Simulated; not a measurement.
# B4Ce2C4, a composed functional +U: a self-consistent calculation at fixed positions

Program: an electronic-structure code (development build), plane waves with its own PAW datasets. The cell is a known structure type with other elements put in, at an estimated volume. It was generated, and needn't be a real material.

## Input

Lengths are in Å, energies in eV and positions fractional. Keys for the starting density, mixing and convergence are left out.

```yaml
crystal:
  lattice:
    - [5.517095, 0.0, 0.0]
    - [0.0, 5.517095, 0.0]
    - [0.0, 0.0, 3.627613]
  atoms:
    - { symbol: B, position: [0.3624, 0.8624, 0.5] }
    - { symbol: B, position: [0.1376, 0.3624, 0.5] }
    - { symbol: B, position: [0.6376, 0.1376, 0.5] }
    - { symbol: B, position: [0.8624, 0.6376, 0.5] }
    - { symbol: Ce, position: [0.0, 0.0, 0.0] }
    - { symbol: Ce, position: [0.5, 0.5, 0.0] }
    - { symbol: C, position: [0.1619, 0.6619, 0.5] }
    - { symbol: C, position: [0.3381, 0.1619, 0.5] }
    - { symbol: C, position: [0.8381, 0.3381, 0.5] }
    - { symbol: C, position: [0.6619, 0.8381, 0.5] }
kpoints:
  mp_grid: { grid: [3, 3, 5], shift: [0.0, 0.0, 0.5] }
magnetization:
  spin_polarized: false
scf:
  occupations: { method: fermi_dirac }
hamiltonian:
  pseudopotentials: { kind: paw }
  xc:
    exchange: { pbe: { weight: 1.0, kappa: 1.152, mu: 0.1279 } }
    correlation: pbesol
  hubbard: { projectors: atomic, sites: [{ species: Ce, l: f, u_eff: 5.25 }] }
basis:
  ecutwfc: 420
```

## Result

- Free energy: -14584.5030 eV per cell, -1458.4503 eV per atom (its zero depends on the PAW datasets)
- Energy extrapolated to zero smearing: -14584.4099 eV per cell
- Valence electrons: 52
- k-points at the start of the run: 9
- Spin: not polarised

Electrons near each atom are the smooth valence density's integral over a sphere (radii in Å: B 1.15, Ce 1.40, C 1.06). The spheres may overlap, only waves up to 11 Å⁻¹ are summed, and the values aren't ionic charges.

| Atom | Electrons |
|---|---|
| B 1 | 3.57 |
| B 2 | 3.57 |
| B 3 | 3.57 |
| B 4 | 3.57 |
| Ce 5 | 9.38 |
| Ce 6 | 9.38 |
| C 7 | 4.16 |
| C 8 | 4.16 |
| C 9 | 4.16 |
| C 10 | 4.16 |

Eigenvalues of the Hubbard occupation matrices (for one spin):

- Ce 5 4f: 0.01 0.01 0.02 0.02 0.02 0.05 0.40
- Ce 6 4f: 0.01 0.01 0.02 0.02 0.02 0.05 0.40

Long-wave Fourier components of the smooth valence density, as its integral over the cell times exp(-iG·r), in electrons:

| h k l | d, Å | Re | Im |
|---|---|---|---|
| 1 1 0 | 3.901 | 6.66 | 0.00 |
| 1 -1 0 | 3.901 | 6.66 | 0.00 |
| 0 0 1 | 3.628 | -6.15 | 0.00 |
| 0 2 0 | 2.759 | 2.87 | 0.00 |
| 2 0 0 | 2.759 | 2.87 | 0.00 |
| 1 1 1 | 2.657 | 11.2 | 0.00 |
| 1 1 -1 | 2.657 | 11.2 | 0.00 |
| 1 -1 1 | 2.657 | 11.2 | 0.00 |
| 1 -1 -1 | 2.657 | 11.2 | 0.00 |
| 1 2 0 | 2.467 | -2.86 | 0.00 |
| 1 -2 0 | 2.467 | 2.86 | 0.00 |
| 2 1 0 | 2.467 | 2.86 | 0.00 |
| 2 -1 0 | 2.467 | -2.86 | 0.00 |
| 0 2 1 | 2.196 | 7.52 | 0.00 |

This state isn't known to be the ground state.
